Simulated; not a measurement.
# Co2P4, a composed functional: a self-consistent calculation at fixed positions

Program: an electronic-structure code (development build), plane waves with its own PAW datasets. The cell is a known structure type with other elements put in, at an estimated volume. It was generated, and needn't be a real material.

## Input

Lengths are in Å, energies in eV and positions fractional. Keys for the starting density, mixing and convergence are left out.

```yaml
crystal:
  lattice:
    - [3.204196, 2.822861, 0.0]
    - [3.204196, -2.822861, 0.0]
    - [2.797617, 0.0, -4.919096]
  atoms:
    - { symbol: Co, position: [0.5, 0.0, 0.0] }
    - { symbol: Co, position: [0.0, 0.5, 0.5] }
    - { symbol: P, position: [0.31402, 0.0838, 0.66391] }
    - { symbol: P, position: [0.9162, 0.68598, 0.83609] }
    - { symbol: P, position: [0.68598, 0.9162, 0.33609] }
    - { symbol: P, position: [0.0838, 0.31402, 0.16391] }
kpoints:
  mp_grid: { grid: [3, 3, 2], shift: [0, 0, 0] }
magnetization:
  spin_polarized: false
scf:
  occupations: { method: methfessel_paxton, width: 0.0104 }
hamiltonian:
  pseudopotentials: { kind: paw }
  xc: { preset: r2scan0, exx: 0.087 }
basis:
  ecutwfc: 500
```

## Result

The hybrid ran on the mesh above. Its free energy and density were then corrected to a 5×5×4 mesh, by adding the change that an r2SCAN run showed between the two meshes.

- Free energy: -13298.0424 eV per cell, -2216.3404 eV per atom (its zero depends on the PAW datasets)
- Valence electrons: 54
- k-points at the start of the run: 8
- Spin: not polarised

Electrons near each atom are the smooth valence density's integral over a sphere (radii in Å: Co 1.39, P 1.39). The spheres may overlap, only waves up to 11 Å⁻¹ are summed, and the values aren't ionic charges.

| Atom | Electrons |
|---|---|
| Co 1 | 17.15 |
| Co 2 | 17.15 |
| P 3 | 4.97 |
| P 4 | 4.97 |
| P 5 | 4.97 |
| P 6 | 4.97 |

Long-wave Fourier components of the smooth valence density, as the integral over the cell of the density times exp(-iG·r), in electrons:

| h k l | d, Å | Re | Im |
|---|---|---|---|
| 1 0 0 | 3.965 | 2.58 | 0.00 |
| 0 1 0 | 3.965 | 2.58 | 0.00 |
| 1 0 1 | 3.811 | -22.7 | 0.00 |
| 0 1 1 | 3.811 | 22.7 | 0.00 |
| 1 -1 0 | 2.823 | -23.6 | 0.00 |
| 1 1 0 | 2.785 | -29.3 | 0.00 |
| 0 1 -1 | 2.663 | 23.1 | 0.00 |
| 1 0 -1 | 2.663 | -23.1 | 0.00 |
| 1 1 2 | 2.583 | -23.9 | 0.00 |
| 0 1 2 | 2.526 | -3.24 | 0.00 |
| 1 0 2 | 2.526 | -3.24 | 0.00 |
| 0 0 2 | 2.459 | 20.6 | 0.00 |
| 1 -1 1 | 2.448 | 3.27 | 0.00 |
| 1 -1 -1 | 2.448 | -3.27 | 0.00 |

This state isn't known to be the ground state. Spin polarisation was switched off, and a magnetic state may lie much lower.
